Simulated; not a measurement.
# Pb4As2O6Cl4, r2SCAN: a self-consistent calculation at fixed positions

Program: an electronic-structure code (development build), plane waves with its own PAW datasets. The cell is strained, with displaced atoms. It was generated, and needn't be a real material.

## Input

Lengths are in Å, energies in eV and positions fractional. Keys for the starting density, mixing and convergence are left out.

```yaml
crystal:
  lattice:
    - [6.369014, 0.081468, 0.025484]
    - [0.07022, 5.517678, 0.031871]
    - [-0.074251, 0.052181, 9.382033]
  atoms:
    - { symbol: Pb, position: [0.277615, 0.259639, 0.443196] }
    - { symbol: Pb, position: [0.720836, 0.724077, 0.557331] }
    - { symbol: Pb, position: [0.534532, 0.239325, 0.837114] }
    - { symbol: Pb, position: [0.46237, 0.757002, 0.17137] }
    - { symbol: As, position: [0.778931, 0.244078, 0.315982] }
    - { symbol: As, position: [0.2124, 0.735262, 0.684861] }
    - { symbol: O, position: [0.73428, 0.247922, 0.126612] }
    - { symbol: O, position: [0.25834, 0.74941, 0.876927] }
    - { symbol: O, position: [0.599238, 0.005259, 0.352452] }
    - { symbol: O, position: [0.396481, 0.519174, 0.647549] }
    - { symbol: O, position: [0.388993, 0.99929, 0.644433] }
    - { symbol: O, position: [0.592867, 0.487902, 0.356151] }
    - { symbol: Cl, position: [0.242395, 0.236273, 0.090267] }
    - { symbol: Cl, position: [0.779733, 0.751114, 0.902482] }
    - { symbol: Cl, position: [0.886735, 0.23926, 0.667319] }
    - { symbol: Cl, position: [0.118077, 0.749218, 0.332707] }
kpoints:
  mp_grid: { grid: [3, 3, 2], shift: [0.0, 0.0, 0.5] }
magnetization:
  spin_polarized: false
scf:
  occupations: { method: fermi_dirac }
  lower_state_search: "off"
hamiltonian:
  pseudopotentials: { kind: paw }
  xc: r2scan
basis:
  ecutwfc: 500
```

## Result

- Free energy: -65160.1567 eV per cell, -4072.5098 eV per atom (its zero depends on the PAW datasets)
- Energy extrapolated to zero smearing: -65160.0146 eV per cell
- Valence electrons: 150
- k-points at the start of the run: 9
- Spin: not polarised

Electrons near each atom are the smooth valence density's integral over a sphere (radii in Å: Pb 1.40, As 1.40, O 0.95, Cl 1.28). The spheres may overlap, only waves up to 11 Å⁻¹ are summed, and the values aren't ionic charges.

| Atom | Electrons |
|---|---|
| Pb 1 | 11.78 |
| Pb 2 | 11.77 |
| Pb 3 | 11.73 |
| Pb 4 | 11.78 |
| As 5 | 15.05 |
| As 6 | 15.13 |
| O 7 | 5.55 |
| O 8 | 5.51 |
| O 9 | 5.72 |
| O 10 | 5.81 |
| O 11 | 5.65 |
| O 12 | 5.72 |
| Cl 13 | 6.12 |
| Cl 14 | 6.10 |
| Cl 15 | 6.22 |
| Cl 16 | 6.23 |

Long-wave Fourier components of the smooth valence density, as its integral over the cell times exp(-iG·r), in electrons:

| h k l | d, Å | Re | Im |
|---|---|---|---|
| 0 0 1 | 9.382 | -24.0 | -0.09 |
| 1 0 0 | 6.367 | -29.9 | -0.98 |
| 0 1 0 | 5.516 | -0.90 | -0.04 |
| 1 0 -1 | 5.279 | -18.3 | -1.89 |
| 1 0 1 | 5.258 | 14.5 | 1.99 |
| 0 1 1 | 4.779 | -13.9 | -2.03 |
| 0 1 -1 | 4.732 | 20.3 | 1.34 |
| 0 0 2 | 4.691 | -18.1 | 0.73 |
| 1 1 0 | 4.223 | 15.8 | 1.77 |
| 1 -1 0 | 4.117 | -16.4 | -0.88 |
| 1 1 1 | 3.860 | -6.97 | 0.42 |
| 1 1 -1 | 3.842 | 17.0 | 1.70 |
| 1 -1 -1 | 3.786 | -18.7 | -1.42 |
| 1 0 -2 | 3.784 | 17.0 | 0.31 |

This state isn't known to be the ground state.
